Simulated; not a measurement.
# Yb4In4, PBE: a self-consistent calculation at fixed positions

Program: an electronic-structure code (development build), plane waves with its own PAW datasets. The cell is disordered. It was generated, and needn't be a real material.

## Input

Lengths are in Å, energies in eV and positions fractional. Keys for the starting density, mixing and convergence are left out.

```yaml
crystal:
  lattice:
    - [5.499214, -0.985912, -0.544103]
    - [0.884233, 5.989054, 0.271043]
    - [-0.26081, 1.367027, 6.864833]
  atoms:
    - { symbol: Yb, position: [0.969458, 0.967822, 0.26558] }
    - { symbol: Yb, position: [0.432508, 0.201099, 0.049246] }
    - { symbol: Yb, position: [0.51844, 0.810735, 0.522404] }
    - { symbol: Yb, position: [0.232089, 0.312302, 0.563588] }
    - { symbol: In, position: [0.828058, 0.400369, 0.786009] }
    - { symbol: In, position: [0.697262, 0.409554, 0.382859] }
    - { symbol: In, position: [0.04064, 0.528231, 0.132096] }
    - { symbol: In, position: [0.163153, 0.833697, 0.804946] }
kpoints:
  mp_grid: { grid: [3, 3, 3], shift: [0.5, 0.5, 0.0] }
magnetization:
  spin_polarized: false
scf:
  occupations: { method: fermi_dirac }
  lower_state_search: "off"
hamiltonian:
  pseudopotentials: { kind: paw }
  xc: pbe
basis:
  ecutwfc: 420
```

## Result

- Free energy: -77571.6451 eV per cell, -9696.4556 eV per atom (its zero depends on the PAW datasets)
- Energy extrapolated to zero smearing: -77571.4592 eV per cell
- Valence electrons: 148
- k-points at the start of the run: 14
- Spin: not polarised

Electrons near each atom are the smooth valence density's integral over a sphere (radii in Å: Yb 1.40, In 1.40). The spheres may overlap, only waves up to 11 Å⁻¹ are summed, and the values aren't ionic charges.

| Atom | Electrons |
|---|---|
| Yb 1 | 22.07 |
| Yb 2 | 22.06 |
| Yb 3 | 22.07 |
| Yb 4 | 22.13 |
| In 5 | 11.58 |
| In 6 | 11.64 |
| In 7 | 11.64 |
| In 8 | 11.51 |

Long-wave Fourier components of the smooth valence density, as the integral over the cell of the density times exp(-iG·r), in electrons:

| h k l | d, Å | Re | Im |
|---|---|---|---|
| 0 0 1 | 6.724 | -17.4 | -11.0 |
| 0 1 0 | 5.896 | 3.44 | -16.9 |
| 1 0 0 | 5.536 | 0.70 | -15.3 |
| 0 1 1 | 5.042 | 0.90 | -26.7 |
| 1 0 -1 | 4.661 | -2.43 | 9.33 |
| 1 1 0 | 4.043 | -12.9 | -1.19 |
| 1 -1 0 | 4.029 | 8.38 | -12.3 |
| 0 1 -1 | 4.002 | 4.65 | 0.43 |
| 1 0 1 | 3.970 | 21.1 | -12.3 |
| 1 -1 -1 | 3.969 | -12.2 | -22.9 |
| 1 1 1 | 3.525 | 22.7 | 17.4 |
| 1 1 -1 | 3.407 | -13.9 | 37.1 |
| 0 0 2 | 3.362 | 12.2 | -15.1 |
| 0 1 2 | 3.259 | -21.6 | -9.98 |

This state isn't known to be the ground state.
